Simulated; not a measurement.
# O12F12In12, a composed functional: a self-consistent calculation at fixed positions

Program: an electronic-structure code (development build), plane waves with its own PAW datasets. The cell is a slab in vacuum. It was generated, and needn't be a real material.

## Input

Lengths are in Å, energies in eV and positions fractional. Keys for the starting density, mixing and convergence are left out.

```yaml
crystal:
  lattice:
    - [6.080988, 0.0, 0.0]
    - [1.719313, 5.144003, 0.0]
    - [0.0, 0.0, 22.156726]
  atoms:
    - { symbol: O, position: [0.712014, 0.554019, 0.081068] }
    - { symbol: O, position: [0.135718, 0.226637, 0.286061] }
    - { symbol: O, position: [0.571599, 0.871475, 0.503984] }
    - { symbol: O, position: [0.279977, 0.769516, 0.142896] }
    - { symbol: O, position: [0.707994, 0.389054, 0.346121] }
    - { symbol: O, position: [0.143, 0.006347, 0.557058] }
    - { symbol: O, position: [0.661062, 0.109268, 0.088181] }
    - { symbol: O, position: [0.090036, 0.744948, 0.298391] }
    - { symbol: O, position: [0.538127, 0.341505, 0.505069] }
    - { symbol: O, position: [0.067484, 0.92973, 0.031948] }
    - { symbol: O, position: [0.531139, 0.558196, 0.239815] }
    - { symbol: O, position: [0.945439, 0.182768, 0.44114] }
    - { symbol: F, position: [0.399228, 0.167361, 0.192807] }
    - { symbol: F, position: [0.853628, 0.777938, 0.39999] }
    - { symbol: F, position: [0.256616, 0.415466, 0.603099] }
    - { symbol: F, position: [0.89557, 0.649404, 0.190331] }
    - { symbol: F, position: [0.347482, 0.290974, 0.398614] }
    - { symbol: F, position: [0.759511, 0.928075, 0.607039] }
    - { symbol: F, position: [0.89039, 0.175356, 0.193672] }
    - { symbol: F, position: [0.329645, 0.798005, 0.400015] }
    - { symbol: F, position: [0.774751, 0.419642, 0.605785] }
    - { symbol: F, position: [0.178096, 0.339491, 0.08826] }
    - { symbol: F, position: [0.594562, 0.992309, 0.291988] }
    - { symbol: F, position: [0.050352, 0.602962, 0.505222] }
    - { symbol: In, position: [0.5781, 0.373907, 0.154819] }
    - { symbol: In, position: [0.010684, 0.026956, 0.362373] }
    - { symbol: In, position: [0.425682, 0.666043, 0.577487] }
    - { symbol: In, position: [0.390098, 0.954387, 0.0659] }
    - { symbol: In, position: [0.821414, 0.588532, 0.276838] }
    - { symbol: In, position: [0.264819, 0.201854, 0.488209] }
    - { symbol: In, position: [0.77365, 0.312581, 0.016032] }
    - { symbol: In, position: [0.230054, 0.907496, 0.22597] }
    - { symbol: In, position: [0.648174, 0.555175, 0.434664] }
    - { symbol: In, position: [0.97794, 0.730627, 0.101991] }
    - { symbol: In, position: [0.400338, 0.398228, 0.31033] }
    - { symbol: In, position: [0.834412, 0.995387, 0.520421] }
kpoints:
  mp_grid: { grid: [3, 4, 1], shift: [0.0, 0.0, 0.0] }
magnetization:
  spin_polarized: false
scf:
  occupations: { method: cold, width: 0.0327 }
  lower_state_search: "off"
hamiltonian:
  pseudopotentials: { kind: paw }
  xc: { exchange: slater, correlation: lda }
basis:
  ecutwfc: 420
```

## Result

- Free energy: -81671.7568 eV per cell, -2268.6599 eV per atom (its zero depends on the PAW datasets)
- Energy extrapolated to zero smearing: -81671.7579 eV per cell
- Valence electrons: 312
- k-points at the start of the run: 7
- Spin: not polarised

Electrons near each atom are the smooth valence density's integral over a sphere (radii in Å: O 0.95, F 0.96, In 1.40). The spheres may overlap, only waves up to 11 Å⁻¹ are summed, and the values aren't ionic charges.

| Atom | Electrons |
|---|---|
| O 1 | 5.70 |
| O 2 | 5.65 |
| O 3 | 5.67 |
| O 4 | 5.71 |
| O 5 | 5.73 |
| O 6 | 5.56 |
| O 7 | 5.68 |
| O 8 | 5.72 |
| O 9 | 5.64 |
| O 10 | 5.57 |
| O 11 | 5.77 |
| O 12 | 5.71 |
| F 13 | 6.75 |
| F 14 | 6.72 |
| F 15 | 6.62 |
| F 16 | 6.74 |
| F 17 | 6.71 |
| F 18 | 6.59 |
| F 19 | 6.71 |
| F 20 | 6.71 |
| F 21 | 6.51 |
| F 22 | 6.71 |
| F 23 | 6.69 |
| F 24 | 6.68 |
| In 25 | 11.91 |
| In 26 | 11.96 |
| In 27 | 11.40 |
| In 28 | 11.50 |
| In 29 | 11.84 |
| In 30 | 11.66 |
| In 31 | 11.68 |
| In 32 | 11.82 |
| In 33 | 11.57 |
| In 34 | 11.72 |
| In 35 | 11.83 |
| In 36 | 11.92 |

Long-wave Fourier components of the smooth valence density, as its integral over the cell times exp(-iG·r), in electrons:

| h k l | d, Å | Re | Im |
|---|---|---|---|
| 0 0 1 | 22.157 | -58.3 | -133 |
| 0 0 2 | 11.078 | 36.4 | -41.8 |
| 0 0 3 | 7.386 | -17.2 | -2.71 |
| 1 0 0 | 5.767 | -2.34 | 8.33 |
| 1 0 1 | 5.581 | 2.44 | 2.57 |
| 1 0 -1 | 5.581 | 7.30 | 4.50 |
| 0 0 4 | 5.539 | 1.07 | -43.5 |
| 0 1 0 | 5.144 | -1.62 | -3.89 |
| 1 0 2 | 5.116 | 2.54 | 15.3 |
| 1 0 -2 | 5.116 | 1.14 | 2.20 |
| 0 1 1 | 5.011 | 1.39 | 0.43 |
| 0 1 -1 | 5.011 | 3.25 | -4.82 |
| 0 1 2 | 4.666 | 20.5 | -6.31 |
| 0 1 -2 | 4.666 | 6.21 | -6.81 |

This state isn't known to be the ground state.
